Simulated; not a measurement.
# S2Sn4, r2SCAN: a self-consistent calculation at fixed positions

Program: an electronic-structure code (development build), plane waves with its own PAW datasets. The cell is a known structure type with other elements put in, then strained and with its atoms displaced. It was generated, and needn't be a real material.

## Input

Lengths are in Å, energies in eV and positions fractional. Keys for the starting density, mixing and convergence are left out.

```yaml
crystal:
  lattice:
    - [5.99599, -0.05804, -0.029939]
    - [-3.048259, 5.229269, 0.009649]
    - [-0.03911, -0.008025, 7.828272]
  atoms:
    - { symbol: S, position: [0.301254, 0.647945, 0.19641] }
    - { symbol: S, position: [0.661425, 0.261821, 0.741556] }
    - { symbol: Sn, position: [0.02405, 0.955826, 0.053606] }
    - { symbol: Sn, position: [0.995321, 0.933236, 0.49841] }
    - { symbol: Sn, position: [0.607645, 0.331157, 0.241389] }
    - { symbol: Sn, position: [0.315455, 0.66846, 0.73011] }
kpoints:
  mp_grid: { grid: [4, 4, 3], shift: [0.5, 0.5, 0.0] }
magnetization:
  spin_polarized: false
scf:
  occupations: { method: fermi_dirac }
  lower_state_search: "off"
hamiltonian:
  pseudopotentials: { kind: paw }
  xc: r2scan
basis:
  ecutwfc: 500
```

## Result

- Free energy: -25961.4072 eV per cell, -4326.9012 eV per atom (its zero depends on the PAW datasets)
- Energy extrapolated to zero smearing: -25961.3195 eV per cell
- Valence electrons: 68
- k-points at the start of the run: 24
- Spin: not polarised

Electrons near each atom are the smooth valence density's integral over a sphere (radii in Å: S 1.32, Sn 1.40). The spheres may overlap, only waves up to 11 Å⁻¹ are summed, and the values aren't ionic charges.

| Atom | Electrons |
|---|---|
| S 1 | 4.96 |
| S 2 | 4.95 |
| Sn 3 | 11.88 |
| Sn 4 | 11.89 |
| Sn 5 | 11.86 |
| Sn 6 | 11.83 |

Long-wave Fourier components of the smooth valence density, as its integral over the cell times exp(-iG·r), in electrons:

| h k l | d, Å | Re | Im |
|---|---|---|---|
| 0 0 1 | 7.828 | -0.10 | -4.08 |
| 1 -1 0 | 5.238 | 5.53 | -10.0 |
| 0 1 0 | 5.199 | 6.94 | 6.68 |
| 1 0 0 | 5.151 | 5.13 | -5.03 |
| 1 -1 -1 | 4.369 | 13.5 | 8.41 |
| 1 -1 1 | 4.338 | -14.7 | -9.20 |
| 0 1 -1 | 4.335 | 9.10 | -0.50 |
| 0 1 1 | 4.327 | -10.1 | -3.19 |
| 1 0 -1 | 4.322 | -8.98 | -1.22 |
| 1 0 1 | 4.284 | 7.03 | -2.24 |
| 0 0 2 | 3.914 | -8.56 | -12.1 |
| 1 -1 -2 | 3.147 | 23.5 | -2.38 |
| 1 0 -2 | 3.131 | 30.1 | 3.93 |
| 0 1 -2 | 3.130 | 19.8 | 8.70 |

This state isn't known to be the ground state.
